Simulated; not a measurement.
# GeBaAg2Se4, r2SCAN: a self-consistent calculation at fixed positions

Program: an electronic-structure code (development build), plane waves with its own PAW datasets. The cell is strained, with displaced atoms. It was generated, and needn't be a real material.

## Input

Lengths are in Å, energies in eV and positions fractional. Keys for the starting density, mixing and convergence are left out.

```yaml
crystal:
  lattice:
    - [-3.537089, 3.693324, 4.1474]
    - [3.587153, -3.787003, 4.272657]
    - [3.511757, 3.762387, -4.229842]
  atoms:
    - { symbol: Ge, position: [0.539903, 0.54367, 0.057284] }
    - { symbol: Ba, position: [0.014948, 0.041071, 0.022653] }
    - { symbol: Ag, position: [0.744037, 0.232283, 0.555713] }
    - { symbol: Ag, position: [0.289876, 0.830135, 0.551133] }
    - { symbol: Se, position: [0.86274, 0.881986, 0.418396] }
    - { symbol: Se, position: [0.502495, 0.521223, 0.645058] }
    - { symbol: Se, position: [0.17456, 0.556409, 0.996674] }
    - { symbol: Se, position: [0.492179, 0.105491, 0.995944] }
kpoints:
  mp_grid: { grid: [3, 4, 4], shift: [0.5, 0.5, 0.5] }
magnetization:
  spin_polarized: false
scf:
  occupations: { method: gaussian, width: 0.0196 }
  lower_state_search: "off"
hamiltonian:
  pseudopotentials: { kind: paw }
  xc: r2scan
basis:
  ecutwfc: 500
```

## Result

- Free energy: -47393.0917 eV per cell, -5924.1365 eV per atom (its zero depends on the PAW datasets)
- Energy extrapolated to zero smearing: -47393.0917 eV per cell
- Valence electrons: 126
- k-points at the start of the run: 24
- Spin: not polarised

Electrons near each atom are the smooth valence density's integral over a sphere (radii in Å: Ge 1.40, Ba 1.40, Ag 1.40, Se 1.40). The spheres may overlap, only waves up to 11 Å⁻¹ are summed, and the values aren't ionic charges.

| Atom | Electrons |
|---|---|
| Ge 1 | 12.99 |
| Ba 2 | 7.32 |
| Ag 3 | 17.99 |
| Ag 4 | 18.08 |
| Se 5 | 15.21 |
| Se 6 | 14.99 |
| Se 7 | 15.09 |
| Se 8 | 15.11 |

Long-wave Fourier components of the smooth valence density, as the integral over the cell of the density times exp(-iG·r), in electrons:

| h k l | d, Å | Re | Im |
|---|---|---|---|
| 0 1 -1 | 5.643 | -21.7 | -0.36 |
| 1 0 0 | 5.520 | -22.4 | 0.55 |
| 0 1 0 | 5.459 | -0.95 | 7.17 |
| 1 0 -1 | 5.395 | -12.5 | -6.62 |
| 1 -1 0 | 5.158 | -6.93 | 2.06 |
| 0 0 1 | 5.123 | -6.06 | 10.5 |
| 1 1 -1 | 4.209 | -37.9 | -3.65 |
| 1 -1 1 | 3.727 | 5.32 | -8.92 |
| 1 -1 -1 | 3.549 | 3.86 | 11.7 |
| 0 2 -1 | 3.300 | 30.7 | -40.1 |
| 1 1 -2 | 3.263 | 34.3 | 46.5 |
| 1 1 0 | 3.242 | 35.2 | 14.3 |
| 2 0 -1 | 3.223 | 32.0 | -26.3 |
| 1 -2 1 | 3.106 | 12.1 | -19.7 |

This state isn't known to be the ground state.
